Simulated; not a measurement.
# NPr, PBE: a self-consistent calculation at fixed positions

Program: an electronic-structure code (development build), plane waves with its own PAW datasets. The cell is a known structure type with other elements put in, at an estimated volume. It was generated, and needn't be a real material.

## Input

Lengths are in Å, energies in eV and positions fractional. Keys for the starting density, mixing and convergence are left out.

```yaml
crystal:
  lattice:
    - [0.0, 2.680874, 2.680874]
    - [2.680874, 0.0, 2.680874]
    - [2.680874, 2.680874, 0.0]
  atoms:
    - { symbol: "N", position: [0.5, 0.5, 0.5] }
    - { symbol: Pr, position: [0.0, 0.0, 0.0] }
kpoints:
  mp_grid: { grid: [6, 6, 6], shift: [0.0, 0.0, 0.0] }
magnetization:
  spin_polarized: false
scf:
  occupations: { method: fermi_dirac, width: 0.0806 }
  lower_state_search: "off"
hamiltonian:
  pseudopotentials: { kind: paw }
  xc: pbe
basis:
  ecutwfc: 420
```

## Result

- Free energy: -7320.5299 eV per cell, -3660.2649 eV per atom (its zero depends on the PAW datasets)
- Energy extrapolated to zero smearing: -7320.3860 eV per cell
- Valence electrons: 18
- k-points at the start of the run: 16
- Spin: not polarised

Electrons near each atom are the smooth valence density's integral over a sphere (radii in Å: N 1.02, Pr 1.40). The spheres may overlap, only waves up to 11 Å⁻¹ are summed, and the values aren't ionic charges.

| Atom | Electrons |
|---|---|
| N 1 | 4.62 |
| Pr 2 | 10.33 |

Long-wave Fourier components of the smooth valence density, as its integral over the cell times exp(-iG·r), in electrons:

| h k l | d, Å | Re | Im |
|---|---|---|---|
| 0 0 1 | 3.096 | 2.26 | 0.00 |
| 0 1 0 | 3.096 | 2.26 | 0.00 |
| 1 0 0 | 3.096 | 2.26 | 0.00 |
| 1 1 1 | 3.096 | 2.26 | 0.00 |
| 0 1 1 | 2.681 | 7.79 | 0.00 |
| 1 0 1 | 2.681 | 7.79 | 0.00 |
| 1 1 0 | 2.681 | 7.79 | 0.00 |
| 0 1 -1 | 1.896 | 3.77 | 0.00 |
| 1 0 -1 | 1.896 | 3.77 | 0.00 |
| 1 1 2 | 1.896 | 3.77 | 0.00 |
| 1 2 1 | 1.896 | 3.77 | 0.00 |
| 1 -1 0 | 1.896 | 3.77 | 0.00 |
| 2 1 1 | 1.896 | 3.77 | 0.00 |
| 0 1 2 | 1.617 | -0.22 | 0.00 |

This state isn't known to be the ground state.
